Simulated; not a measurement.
# Cl8Nb2, r2SCAN: a self-consistent calculation at fixed positions

Program: an electronic-structure code (development build), plane waves with its own PAW datasets. The cell is a crystal's, with a point defect. It was generated, and needn't be a real material. It carries a charge of +1 e.

## Input

Lengths are in Å, energies in eV and positions fractional. Keys for the starting density, mixing and convergence are left out.

```yaml
crystal:
  lattice:
    - [0.014537, 6.637715, 0.021011]
    - [3.874858, -3.29688, 4.283589]
    - [4.226133, 3.314223, -4.321846]
  atoms:
    - { symbol: Cl, position: [0.636011, 0.183798, 0.885392] }
    - { symbol: Cl, position: [0.32468, 0.771303, 0.113917] }
    - { symbol: Cl, position: [0.285859, 0.745771, 0.694329] }
    - { symbol: Cl, position: [0.262016, 0.256401, 0.282222] }
    - { symbol: Nb, position: [0.697537, 0.278747, 0.363255] }
    - { symbol: Cl, position: [0.80579, 0.765421, 0.673966] }
    - { symbol: Cl, position: [0.212725, 0.254808, 0.818034] }
    - { symbol: Cl, position: [0.786369, 0.746442, 0.168305] }
    - { symbol: Nb, position: [0.194437, 0.990321, 0.987589] }
    - { symbol: Cl, position: [0.852591, 0.03055, 0.978521] }
kpoints:
  mp_grid: { grid: [4, 3, 3], shift: [0.0, 0.0, 0.5] }
magnetization:
  spin_polarized: false
scf:
  occupations: { method: fermi_dirac }
  lower_state_search: "off"
hamiltonian:
  pseudopotentials: { kind: paw }
  xc: r2scan
total_charge: 1
basis:
  ecutwfc: 500
```

## Result

- Free energy: -17801.3991 eV per cell, -1780.1399 eV per atom (its zero depends on the PAW datasets)
- Energy extrapolated to zero smearing: -17801.2531 eV per cell
- Valence electrons: 81
- k-points at the start of the run: 19
- Spin: not polarised

Electrons near each atom are the smooth valence density's integral over a sphere (radii in Å: Cl 1.28, Nb 1.40). The spheres may overlap, only waves up to 11 Å⁻¹ are summed, and the values aren't ionic charges.

| Atom | Electrons |
|---|---|
| Cl 1 | 6.30 |
| Cl 2 | 6.18 |
| Cl 3 | 6.24 |
| Cl 4 | 6.23 |
| Nb 5 | 10.59 |
| Cl 6 | 6.13 |
| Cl 7 | 6.43 |
| Cl 8 | 6.31 |
| Nb 9 | 11.63 |
| Cl 10 | 6.53 |

Long-wave Fourier components of the smooth valence density, as the integral over the cell of the density times exp(-iG·r), in electrons:

| h k l | d, Å | Re | Im |
|---|---|---|---|
| 0 0 1 | 6.035 | 17.7 | -1.04 |
| 0 1 0 | 5.777 | 17.0 | -3.96 |
| 1 0 0 | 5.276 | 0.12 | -2.13 |
| 1 -1 1 | 5.244 | 1.80 | 0.17 |
| 1 0 1 | 5.144 | 10.2 | -7.35 |
| 1 -1 0 | 5.121 | 2.32 | -9.47 |
| 0 1 -1 | 4.312 | 21.8 | -0.90 |
| 0 1 1 | 4.047 | 10.3 | 6.42 |
| 1 0 -1 | 3.353 | -0.83 | -10.5 |
| 1 -1 2 | 3.342 | 0.97 | -8.50 |
| 2 -1 1 | 3.319 | -10.8 | 0.81 |
| 1 1 0 | 3.268 | 6.67 | -0.35 |
| 1 0 2 | 3.252 | -1.01 | -3.12 |
| 1 -1 -1 | 3.248 | 6.93 | -2.27 |

This state isn't known to be the ground state.
